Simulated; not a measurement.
# TmSi6, a composed functional +U: a self-consistent calculation at fixed positions

Program: an electronic-structure code (development build), plane waves with its own PAW datasets. The cell is a known structure type with other elements put in, at an estimated volume. It was generated, and needn't be a real material.

## Input

Lengths are in Å, energies in eV and positions fractional. Keys for the starting density, mixing and convergence are left out.

```yaml
crystal:
  lattice:
    - [4.977389, 0.0, 0.0]
    - [0.0, 4.977389, 0.0]
    - [0.0, 0.0, 4.977389]
  atoms:
    - { symbol: Tm, position: [0.0, 0.0, 0.0] }
    - { symbol: Si, position: [0.2043, 0.5, 0.5] }
    - { symbol: Si, position: [0.5, 0.2043, 0.5] }
    - { symbol: Si, position: [0.7957, 0.5, 0.5] }
    - { symbol: Si, position: [0.5, 0.7957, 0.5] }
    - { symbol: Si, position: [0.5, 0.5, 0.2043] }
    - { symbol: Si, position: [0.5, 0.5, 0.7957] }
kpoints:
  mp_grid: { grid: [4, 4, 4], shift: [0.5, 0.5, 0.5] }
magnetization:
  spin_polarized: false
scf:
  occupations: { method: fermi_dirac }
hamiltonian:
  pseudopotentials: { kind: paw }
  xc: { exchange: rpw86, correlation: vwn5 }
  hubbard:
    projectors: atomic
    sites: [{ species: Tm, l: f, u: 8.1, j: 0.42 }]
basis:
  ecutwfc: 420
```

## Result

- Free energy: -17016.4165 eV per cell, -2430.9166 eV per atom (its zero depends on the PAW datasets)
- Energy extrapolated to zero smearing: -17016.2850 eV per cell
- Valence electrons: 47
- k-points at the start of the run: 32 (the crystal's symmetry wasn't imposed)
- Spin: not polarised

Electrons near each atom are the smooth valence density's integral over a sphere (radii in Å: Tm 1.40, Si 1.40). The spheres may overlap, only waves up to 11 Å⁻¹ are summed, and the values aren't ionic charges.

| Atom | Electrons |
|---|---|
| Tm 1 | 20.83 |
| Si 2 | 4.92 |
| Si 3 | 4.92 |
| Si 4 | 4.92 |
| Si 5 | 4.92 |
| Si 6 | 4.92 |
| Si 7 | 4.92 |

Eigenvalues of the Hubbard occupation matrices (for one spin):

- Tm 1 4f: 0.48 1.00 1.00 1.00 1.00 1.00 1.00

Long-wave Fourier components of the smooth valence density, as its integral over the cell times exp(-iG·r), in electrons:

| h k l | d, Å | Re | Im |
|---|---|---|---|
| 0 0 1 | 4.977 | 10.5 | 0.00 |
| 0 1 0 | 4.977 | 10.5 | 0.00 |
| 1 0 0 | 4.977 | 10.5 | 0.00 |
| 0 1 1 | 3.519 | 18.7 | 0.00 |
| 0 1 -1 | 3.519 | 18.7 | 0.00 |
| 1 0 1 | 3.519 | 18.7 | 0.00 |
| 1 0 -1 | 3.519 | 18.7 | 0.00 |
| 1 1 0 | 3.519 | 18.7 | 0.00 |
| 1 -1 0 | 3.519 | 18.7 | 0.00 |
| 1 1 1 | 2.874 | 17.1 | 0.00 |
| 1 1 -1 | 2.874 | 17.1 | 0.00 |
| 1 -1 1 | 2.874 | 17.1 | 0.00 |
| 1 -1 -1 | 2.874 | 17.1 | 0.00 |
| 0 0 2 | 2.489 | 15.8 | 0.00 |

This state isn't known to be the ground state.
